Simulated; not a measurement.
# Pb4Tl8Hf4Se16, a composed functional: a self-consistent calculation at fixed positions

Program: an electronic-structure code (development build), plane waves with its own PAW datasets. The cell is a slab in vacuum. It was generated, and needn't be a real material.

## Input

Lengths are in Å, energies in eV and positions fractional. Keys for the starting density, mixing and convergence are left out.

```yaml
crystal:
  lattice:
    - [7.078031, 0.0, 0.0]
    - [3.041677, -8.279285, 0.0]
    - [0.0, 0.0, 31.13910545]
  atoms:
    - { symbol: Pb, position: [0.860869, 0.736528, 0.39437677] }
    - { symbol: Pb, position: [0.03704, 0.293462, 0.63496421] }
    - { symbol: Pb, position: [0.319795, 0.864609, 0.33357022] }
    - { symbol: Pb, position: [0.510753, 0.386511, 0.57540462] }
    - { symbol: Tl, position: [0.87375, 0.250798, 0.3956788] }
    - { symbol: Tl, position: [0.05024, 0.789047, 0.6321831] }
    - { symbol: Tl, position: [0.738865, 0.480752, 0.27623179] }
    - { symbol: Tl, position: [0.931766, 0.013213, 0.51692427] }
    - { symbol: Tl, position: [0.285037, 0.357963, 0.33717134] }
    - { symbol: Tl, position: [0.497567, 0.900744, 0.57737418] }
    - { symbol: Tl, position: [0.433141, 0.110448, 0.45505287] }
    - { symbol: Tl, position: [0.605291, 0.66625, 0.69868064] }
    - { symbol: Hf, position: [0.751568, 0.978436, 0.27296866] }
    - { symbol: Hf, position: [0.946834, 0.519655, 0.51513429] }
    - { symbol: Hf, position: [0.41037, 0.632476, 0.45739009] }
    - { symbol: Hf, position: [0.603167, 0.158472, 0.69262625] }
    - { symbol: Se, position: [0.017807, 0.137668, 0.28967903] }
    - { symbol: Se, position: [0.221892, 0.682886, 0.53414545] }
    - { symbol: Se, position: [0.686302, 0.377942, 0.48663704] }
    - { symbol: Se, position: [0.876388, 0.900289, 0.72703134] }
    - { symbol: Se, position: [0.144003, 0.471516, 0.43664826] }
    - { symbol: Se, position: [0.330286, 0.013315, 0.67676131] }
    - { symbol: Se, position: [0.673601, 0.770287, 0.48450314] }
    - { symbol: Se, position: [0.870754, 0.309273, 0.72265679] }
    - { symbol: Se, position: [0.601805, 0.05614, 0.35138608] }
    - { symbol: Se, position: [0.792924, 0.577976, 0.59469872] }
    - { symbol: Se, position: [0.004849, 0.696268, 0.30318049] }
    - { symbol: Se, position: [0.193445, 0.240913, 0.54089703] }
    - { symbol: Se, position: [0.559853, 0.555969, 0.37574682] }
    - { symbol: Se, position: [0.748469, 0.088512, 0.61700518] }
    - { symbol: Se, position: [0.158966, 0.897895, 0.4294799] }
    - { symbol: Se, position: [0.353167, 0.442825, 0.66754121] }
kpoints:
  mp_grid: { grid: [3, 2, 1], shift: [0.5, 0.0, 0.0] }
magnetization:
  spin_polarized: false
scf:
  occupations: { method: fermi_dirac }
  lower_state_search: "off"
hamiltonian:
  pseudopotentials: { kind: paw }
  xc: { exchange: { b88: 0.78, slater: 0.22 }, correlation: lda }
efield:
  axis: 3
  dipole_correction: true
basis:
  ecutwfc: 420
```

## Result

- Free energy: -290574.9012 eV per cell, -9080.4657 eV per atom (its zero depends on the PAW datasets)
- Energy extrapolated to zero smearing: -290574.7013 eV per cell
- Valence electrons: 520
- k-points at the start of the run: 4
- Spin: not polarised

Electrons near each atom are the smooth valence density's integral over a sphere (radii in Å: Pb 1.40, Tl 1.40, Hf 1.40, Se 1.40). The spheres may overlap, only waves up to 11 Å⁻¹ are summed, and the values aren't ionic charges.

| Atom | Electrons |
|---|---|
| Pb 1 | 11.92 |
| Pb 2 | 11.93 |
| Pb 3 | 11.88 |
| Pb 4 | 11.91 |
| Tl 5 | 11.21 |
| Tl 6 | 11.23 |
| Tl 7 | 11.16 |
| Tl 8 | 11.21 |
| Tl 9 | 11.22 |
| Tl 10 | 11.22 |
| Tl 11 | 11.21 |
| Tl 12 | 11.13 |
| Hf 13 | 23.73 |
| Hf 14 | 23.91 |
| Hf 15 | 23.93 |
| Hf 16 | 23.87 |
| Se 17 | 14.97 |
| Se 18 | 15.13 |
| Se 19 | 15.19 |
| Se 20 | 14.87 |
| Se 21 | 15.13 |
| Se 22 | 14.97 |
| Se 23 | 15.22 |
| Se 24 | 14.85 |
| Se 25 | 15.06 |
| Se 26 | 15.11 |
| Se 27 | 15.00 |
| Se 28 | 15.08 |
| Se 29 | 15.08 |
| Se 30 | 15.17 |
| Se 31 | 15.10 |
| Se 32 | 15.02 |

Long-wave Fourier components of the smooth valence density, as its integral over the cell times exp(-iG·r), in electrons:

| h k l | d, Å | Re | Im |
|---|---|---|---|
| 0 0 1 | 31.139 | -338 | 0.67 |
| 0 0 2 | 15.570 | 19.8 | -3.08 |
| 0 0 3 | 10.380 | 83.3 | -3.26 |
| 0 1 0 | 8.279 | -5.74 | 2.78 |
| 0 1 1 | 8.001 | 69.0 | -16.6 |
| 0 1 -1 | 8.001 | 0.56 | -12.2 |
| 0 0 4 | 7.785 | 33.1 | 19.4 |
| 0 1 2 | 7.310 | -109 | 28.2 |
| 0 1 -2 | 7.310 | -38.3 | 38.1 |
| 1 0 0 | 6.644 | 6.09 | 52.1 |
| 1 0 1 | 6.498 | -1.70 | -22.5 |
| 1 0 -1 | 6.498 | 6.34 | 8.47 |
| 0 1 3 | 6.473 | 66.9 | -21.5 |
| 0 1 -3 | 6.473 | 46.9 | -43.7 |

This state isn't known to be the ground state.
